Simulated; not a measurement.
# Sc2Mg4, LDA: a self-consistent calculation at fixed positions

Program: an electronic-structure code (development build), plane waves with its own PAW datasets. The cell is a known structure type with other elements put in, then strained and with its atoms displaced. It was generated, and needn't be a real material.

## Input

Lengths are in Å, energies in eV and positions fractional. Keys for the starting density, mixing and convergence are left out.

```yaml
crystal:
  lattice:
    - [0.037936, 3.632031, 3.54074]
    - [3.640286, -0.002794, 3.58147]
    - [3.564496, 3.596971, 0.072996]
  atoms:
    - { symbol: Sc, position: [0.994823, 0.982343, 0.029063] }
    - { symbol: Sc, position: [0.269515, 0.324118, 0.187033] }
    - { symbol: Mg, position: [0.526818, 0.70085, 0.611204] }
    - { symbol: Mg, position: [0.125308, 0.643059, 0.621831] }
    - { symbol: Mg, position: [0.572009, 0.635226, 0.117491] }
    - { symbol: Mg, position: [0.684204, 0.061811, 0.600348] }
kpoints:
  mp_grid: { grid: [5, 4, 5], shift: [0.0, 0.5, 0.5] }
magnetization:
  spin_polarized: false
scf:
  occupations: { method: gaussian, width: 0.231 }
hamiltonian:
  pseudopotentials: { kind: paw }
  xc: lda
basis:
  ecutwfc: 420
```

## Result

- Free energy: -11778.0654 eV per cell, -1963.0109 eV per atom (its zero depends on the PAW datasets)
- Energy extrapolated to zero smearing: -11777.9959 eV per cell
- Valence electrons: 62
- k-points at the start of the run: 50
- Spin: not polarised

Electrons near each atom are the smooth valence density's integral over a sphere (radii in Å: Sc 1.40, Mg 1.40). The spheres may overlap, only waves up to 11 Å⁻¹ are summed, and the values aren't ionic charges.

| Atom | Electrons |
|---|---|
| Sc 1 | 9.91 |
| Sc 2 | 9.90 |
| Mg 3 | 9.75 |
| Mg 4 | 9.73 |
| Mg 5 | 9.71 |
| Mg 6 | 9.61 |

Long-wave Fourier components of the smooth valence density, as its integral over the cell times exp(-iG·r), in electrons:

| h k l | d, Å | Re | Im |
|---|---|---|---|
| 0 1 0 | 4.173 | -1.01 | 11.0 |
| 1 1 1 | 4.169 | -0.69 | -4.70 |
| 1 0 0 | 4.109 | -5.89 | -1.10 |
| 0 0 1 | 4.056 | -1.69 | 1.35 |
| 1 0 1 | 3.616 | 0.53 | -1.66 |
| 0 1 1 | 3.582 | -7.65 | -0.55 |
| 1 1 0 | 3.523 | 5.02 | 5.40 |
| 1 -1 0 | 2.558 | 8.37 | 13.7 |
| 1 2 1 | 2.553 | 10.7 | -4.57 |
| 2 1 1 | 2.535 | 11.3 | -3.24 |
| 1 1 2 | 2.531 | 10.8 | -2.77 |
| 0 1 -1 | 2.512 | 7.76 | -7.59 |
| 1 0 -1 | 2.472 | 8.18 | -3.19 |
| 0 2 1 | 2.183 | 12.4 | 8.95 |

This state isn't known to be the ground state.
